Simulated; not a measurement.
# TeO2Ce2, PBEsol with spin-orbit coupling: a self-consistent calculation at fixed positions

Program: an electronic-structure code (development build), plane waves with its own PAW datasets. The cell is a known structure type with other elements put in, then strained and with its atoms displaced. It was generated, and needn't be a real material.

## Input

Lengths are in Å, energies in eV and positions fractional. Keys for the starting density, mixing and convergence are left out.

```yaml
crystal:
  lattice:
    - [-0.02278, 4.128535, -0.049547]
    - [4.149946, -0.02278, -0.005062]
    - [2.071585, 2.131206, -6.611663]
  atoms:
    - { symbol: Te, position: [0.018281, 0.059058, 0.998945] }
    - { symbol: O, position: [0.243308, 0.743858, 0.516977] }
    - { symbol: O, position: [0.752549, 0.263497, 0.51263] }
    - { symbol: Ce, position: [0.347857, 0.35695, 0.319477] }
    - { symbol: Ce, position: [0.658824, 0.688569, 0.681967] }
kpoints:
  mp_grid: { grid: [5, 5, 3], shift: [0.5, 0.0, 0.0] }
magnetization:
  noncollinear: true
  spin_orbit: true
scf:
  occupations: { method: gaussian, width: 0.1263 }
hamiltonian:
  pseudopotentials: { kind: paw_fr }
  xc: pbesol
basis:
  ecutwfc: 420
```

## Result

- Free energy: -21015.6454 eV per cell, -4203.1291 eV per atom (its zero depends on the PAW datasets)
- Energy extrapolated to zero smearing: -21015.5522 eV per cell
- Valence electrons: 52
- k-points at the start of the run: 38
- Spin: spinor wavefunctions, with every site's spin moment under 0.01 μB

Electrons near each atom are the smooth valence density's integral over a sphere (radii in Å: Te 1.40, O 0.95, Ce 1.40). The spheres may overlap, only waves up to 11 Å⁻¹ are summed, and the values aren't ionic charges.

| Atom | Electrons |
|---|---|
| Te 1 | 14.14 |
| O 2 | 5.66 |
| O 3 | 5.66 |
| Ce 4 | 9.29 |
| Ce 5 | 9.37 |

Long-wave Fourier components of the smooth valence density, as the integral over the cell of the density times exp(-iG·r), in electrons:

| h k l | d, Å | Re | Im |
|---|---|---|---|
| 0 0 1 | 6.583 | -5.19 | 1.21 |
| 1 0 1 | 3.966 | 4.50 | -1.08 |
| 0 1 1 | 3.961 | 3.80 | -3.11 |
| 0 1 0 | 3.955 | 3.54 | -3.25 |
| 1 0 0 | 3.912 | 4.41 | -1.16 |
| 0 0 2 | 3.292 | 12.7 | -1.59 |
| 1 0 2 | 3.043 | 18.9 | -1.26 |
| 0 1 2 | 3.019 | 17.7 | -4.65 |
| 0 1 -1 | 3.011 | 18.6 | -4.71 |
| 1 0 -1 | 2.971 | 17.8 | -1.32 |
| 1 -1 0 | 2.943 | 8.82 | 3.10 |
| 1 1 1 | 2.910 | 7.92 | -4.76 |
| 1 -1 1 | 2.702 | 12.9 | 1.27 |
| 1 1 2 | 2.680 | 12.6 | -4.92 |

A later search on this cell and these settings reached a state 35 meV per atom lower, so the state above isn't the ground state. An open f shell has many self-consistent states, and a run often ends in a higher one.
